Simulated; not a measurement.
# As4Ti4Li4, r2SCAN: a self-consistent calculation at fixed positions

Program: an electronic-structure code (development build), plane waves with its own PAW datasets. The cell is disordered. It was generated, and needn't be a real material.

## Input

Lengths are in Å, energies in eV and positions fractional. Keys for the starting density, mixing and convergence are left out.

```yaml
crystal:
  lattice:
    - [8.093531, -0.685943, -0.297531]
    - [0.944419, 4.549406, -3.477298]
    - [-0.029203, 1.190668, 4.618906]
  atoms:
    - { symbol: As, position: [0.963658, 0.680994, 0.979236] }
    - { symbol: As, position: [0.536791, 0.053317, 0.362894] }
    - { symbol: As, position: [0.670526, 0.697738, 0.95832] }
    - { symbol: As, position: [0.339931, 0.868569, 0.784404] }
    - { symbol: Ti, position: [0.314379, 0.412747, 0.278037] }
    - { symbol: Ti, position: [0.831114, 0.307401, 0.545617] }
    - { symbol: Ti, position: [0.662281, 0.129961, 0.914586] }
    - { symbol: Ti, position: [0.03977, 0.120949, 0.035554] }
    - { symbol: Li, position: [0.434975, 0.464532, 0.817696] }
    - { symbol: Li, position: [0.604316, 0.623897, 0.405069] }
    - { symbol: Li, position: [0.270156, 0.879729, 0.282555] }
    - { symbol: Li, position: [0.159448, 0.296224, 0.666682] }
kpoints:
  mp_grid: { grid: [3, 4, 4], shift: [0.0, 0.0, 0.5] }
magnetization:
  spin_polarized: false
scf:
  occupations: { method: fermi_dirac }
  lower_state_search: "off"
hamiltonian:
  pseudopotentials: { kind: paw }
  xc: r2scan
basis:
  ecutwfc: 500
```

## Result

- Free energy: -30294.7119 eV per cell, -2524.5593 eV per atom (its zero depends on the PAW datasets)
- Energy extrapolated to zero smearing: -30294.5278 eV per cell
- Valence electrons: 120
- k-points at the start of the run: 24
- Spin: not polarised

Electrons near each atom are the smooth valence density's integral over a sphere (radii in Å: As 1.40, Ti 1.40, Li 1.40). The spheres may overlap, only waves up to 11 Å⁻¹ are summed, and the values aren't ionic charges.

| Atom | Electrons |
|---|---|
| As 1 | 14.14 |
| As 2 | 14.35 |
| As 3 | 14.43 |
| As 4 | 14.16 |
| Ti 5 | 10.71 |
| Ti 6 | 10.79 |
| Ti 7 | 10.83 |
| Ti 8 | 10.72 |
| Li 9 | 3.27 |
| Li 10 | 3.09 |
| Li 11 | 3.14 |
| Li 12 | 3.00 |

Long-wave Fourier components of the smooth valence density, as its integral over the cell times exp(-iG·r), in electrons:

| h k l | d, Å | Re | Im |
|---|---|---|---|
| 1 0 0 | 8.070 | -11.8 | 8.57 |
| 0 1 0 | 5.327 | 10.5 | 1.11 |
| 1 1 0 | 4.670 | -9.76 | -4.96 |
| 0 0 1 | 4.401 | 22.5 | 4.21 |
| 0 1 -1 | 4.290 | 13.9 | 20.0 |
| 1 -1 0 | 4.251 | -12.9 | 0.58 |
| 2 0 0 | 4.035 | 1.93 | 0.60 |
| 1 1 -1 | 3.956 | -22.7 | -6.65 |
| 1 0 -1 | 3.894 | 17.3 | 3.65 |
| 1 0 1 | 3.833 | 8.15 | 10.2 |
| 1 -1 1 | 3.640 | 22.5 | -17.1 |
| 2 1 0 | 3.386 | 6.13 | -10.1 |
| 2 1 -1 | 3.098 | -6.22 | 20.8 |
| 2 -1 0 | 3.070 | 12.1 | -11.0 |

This state isn't known to be the ground state.
